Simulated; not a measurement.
# Nd3Bi3, a composed functional: a self-consistent calculation at fixed positions

Program: an electronic-structure code (development build), plane waves with its own PAW datasets. The cell is a slab in vacuum. It was generated, and needn't be a real material.

## Input

Lengths are in Å, energies in eV and positions fractional. Keys for the starting density, mixing and convergence are left out.

```yaml
crystal:
  lattice:
    - [4.552355, 0.0, 0.0]
    - [2.341337, -3.883887, 0.0]
    - [0.0, 0.0, 26.44534214]
  atoms:
    - { symbol: Nd, position: [0.301801, 0.260581, 0.39805152] }
    - { symbol: Nd, position: [0.630159, 0.604161, 0.53648762] }
    - { symbol: Nd, position: [0.99843, 0.90458, 0.67858234] }
    - { symbol: Bi, position: [0.631933, 0.566645, 0.32141766] }
    - { symbol: Bi, position: [0.947818, 0.951116, 0.47169744] }
    - { symbol: Bi, position: [0.272289, 0.281928, 0.60708809] }
kpoints:
  mp_grid: { grid: [5, 5, 1], shift: [0.5, 0.0, 0.0] }
magnetization:
  spin_polarized: false
scf:
  occupations: { method: fermi_dirac }
  lower_state_search: "off"
hamiltonian:
  pseudopotentials: { kind: paw }
  xc: { exchange: slater, correlation: pbe }
efield:
  axis: 3
  dipole_correction: true
basis:
  ecutwfc: 420
```

## Result

- Free energy: -57185.6046 eV per cell, -9530.9341 eV per atom (its zero depends on the PAW datasets)
- Energy extrapolated to zero smearing: -57184.5772 eV per cell
- Valence electrons: 87
- k-points at the start of the run: 13
- Spin: not polarised

Electrons near each atom are the smooth valence density's integral over a sphere (radii in Å: Nd 1.40, Bi 1.40). The spheres may overlap, only waves up to 11 Å⁻¹ are summed, and the values aren't ionic charges.

| Atom | Electrons |
|---|---|
| Nd 1 | 11.43 |
| Nd 2 | 11.51 |
| Nd 3 | 11.46 |
| Bi 4 | 12.76 |
| Bi 5 | 13.02 |
| Bi 6 | 13.01 |

Long-wave Fourier components of the smooth valence density, as its integral over the cell times exp(-iG·r), in electrons:

| h k l | d, Å | Re | Im |
|---|---|---|---|
| 0 0 1 | 26.445 | -63.3 | 0.56 |
| 0 0 2 | 13.223 | 15.3 | -1.35 |
| 0 0 3 | 8.815 | 14.4 | 2.00 |
| 0 0 4 | 6.611 | -10.1 | -1.36 |
| 0 0 5 | 5.289 | -7.14 | -0.98 |
| 0 0 6 | 4.408 | 11.5 | 3.45 |
| 1 1 0 | 3.956 | 1.70 | -0.53 |
| 1 1 1 | 3.913 | -9.53 | 0.10 |
| 1 1 -1 | 3.913 | 10.5 | -1.75 |
| 1 0 0 | 3.899 | 1.27 | -1.11 |
| 0 1 0 | 3.884 | -1.91 | -1.28 |
| 1 0 1 | 3.857 | 5.88 | 13.0 |
| 1 0 -1 | 3.857 | -8.21 | -9.58 |
| 0 1 1 | 3.843 | -0.09 | 12.8 |

This state isn't known to be the ground state.
